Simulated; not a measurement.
# Ba2CoO6WPt2Se4, a composed functional: a self-consistent calculation at fixed positions

Program: an electronic-structure code (development build), plane waves with its own PAW datasets. The cell is a stack of two films. It was generated, and needn't be a real material.

## Input

Lengths are in Å, energies in eV and positions fractional. Keys for the starting density, mixing and convergence are left out.

```yaml
crystal:
  lattice:
    - [6.219603, -0.197786, -0.048776]
    - [-3.195616, 5.358702, 0.211584]
    - [-0.070559, 0.311025, 8.757457]
  atoms:
    - { symbol: Ba, position: [0.694903, 0.856346, 0.053884] }
    - { symbol: Ba, position: [0.373345, 0.192212, 0.301881] }
    - { symbol: Co, position: [0.686551, 0.833732, 0.427085] }
    - { symbol: O, position: [0.171597, 0.355062, 0.073196] }
    - { symbol: O, position: [0.695435, 0.351149, 0.07365] }
    - { symbol: O, position: [0.855752, 0.658227, 0.305719] }
    - { symbol: O, position: [0.332099, 0.662217, 0.279797] }
    - { symbol: O, position: [0.845463, 0.1995, 0.310877] }
    - { symbol: O, position: [0.197839, 0.831634, 0.064884] }
    - { symbol: W, position: [0.022258, 0.513822, 0.180316] }
    - { symbol: Pt, position: [0.555809, 0.190009, 0.60755] }
    - { symbol: Pt, position: [0.137476, 0.6102, 0.831873] }
    - { symbol: Se, position: [0.134577, 0.963346, 0.656153] }
    - { symbol: Se, position: [0.707911, 0.424832, 0.88149] }
    - { symbol: Se, position: [0.012139, 0.406449, 0.549937] }
    - { symbol: Se, position: [0.575237, 0.83681, 0.775689] }
kpoints:
  mp_grid: { grid: [4, 4, 2], shift: [0.5, 0.5, 0.5] }
magnetization:
  spin_polarized: false
scf:
  occupations: { method: fermi_dirac, width: 0.0837 }
  lower_state_search: "off"
hamiltonian:
  pseudopotentials: { kind: paw }
  xc: { exchange: r2scan, correlation: pbesol }
basis:
  ecutwfc: 500
```

## Result

- Free energy: -77951.1981 eV per cell, -4871.9499 eV per atom (its zero depends on the PAW datasets)
- Energy extrapolated to zero smearing: -77951.1056 eV per cell
- Valence electrons: 187
- k-points at the start of the run: 16
- Spin: not polarised

Electrons near each atom are the smooth valence density's integral over a sphere (radii in Å: Ba 1.40, Co 1.39, O 0.95, W 1.40, Pt 1.40, Se 1.40). The spheres may overlap, only waves up to 11 Å⁻¹ are summed, and the values aren't ionic charges.

| Atom | Electrons |
|---|---|
| Ba 1 | 7.50 |
| Ba 2 | 7.38 |
| Co 3 | 15.91 |
| O 4 | 5.67 |
| O 5 | 5.94 |
| O 6 | 5.66 |
| O 7 | 5.76 |
| O 8 | 5.72 |
| O 9 | 5.71 |
| W 10 | 13.28 |
| Pt 11 | 17.20 |
| Pt 12 | 17.08 |
| Se 13 | 15.18 |
| Se 14 | 15.79 |
| Se 15 | 14.89 |
| Se 16 | 15.33 |

Long-wave Fourier components of the smooth valence density, as its integral over the cell times exp(-iG·r), in electrons:

| h k l | d, Å | Re | Im |
|---|---|---|---|
| 0 0 1 | 8.740 | -7.52 | 14.0 |
| 1 -1 0 | 5.461 | -37.4 | 0.56 |
| 0 1 0 | 5.245 | -13.8 | 9.82 |
| 1 0 0 | 5.239 | 6.93 | 14.9 |
| 1 -1 -1 | 4.736 | -20.0 | 5.07 |
| 0 1 1 | 4.644 | -26.5 | 17.4 |
| 1 0 1 | 4.542 | 6.70 | -14.3 |
| 1 -1 1 | 4.534 | 4.07 | -18.1 |
| 1 0 -1 | 4.448 | -2.25 | 3.92 |
| 0 0 2 | 4.370 | -10.4 | -3.78 |
| 0 1 -1 | 4.364 | -21.6 | 0.32 |
| 1 -1 -2 | 3.496 | 21.5 | -7.26 |
| 0 1 2 | 3.480 | -26.6 | -29.4 |
| 1 0 2 | 3.396 | -20.7 | 0.18 |

This state isn't known to be the ground state.
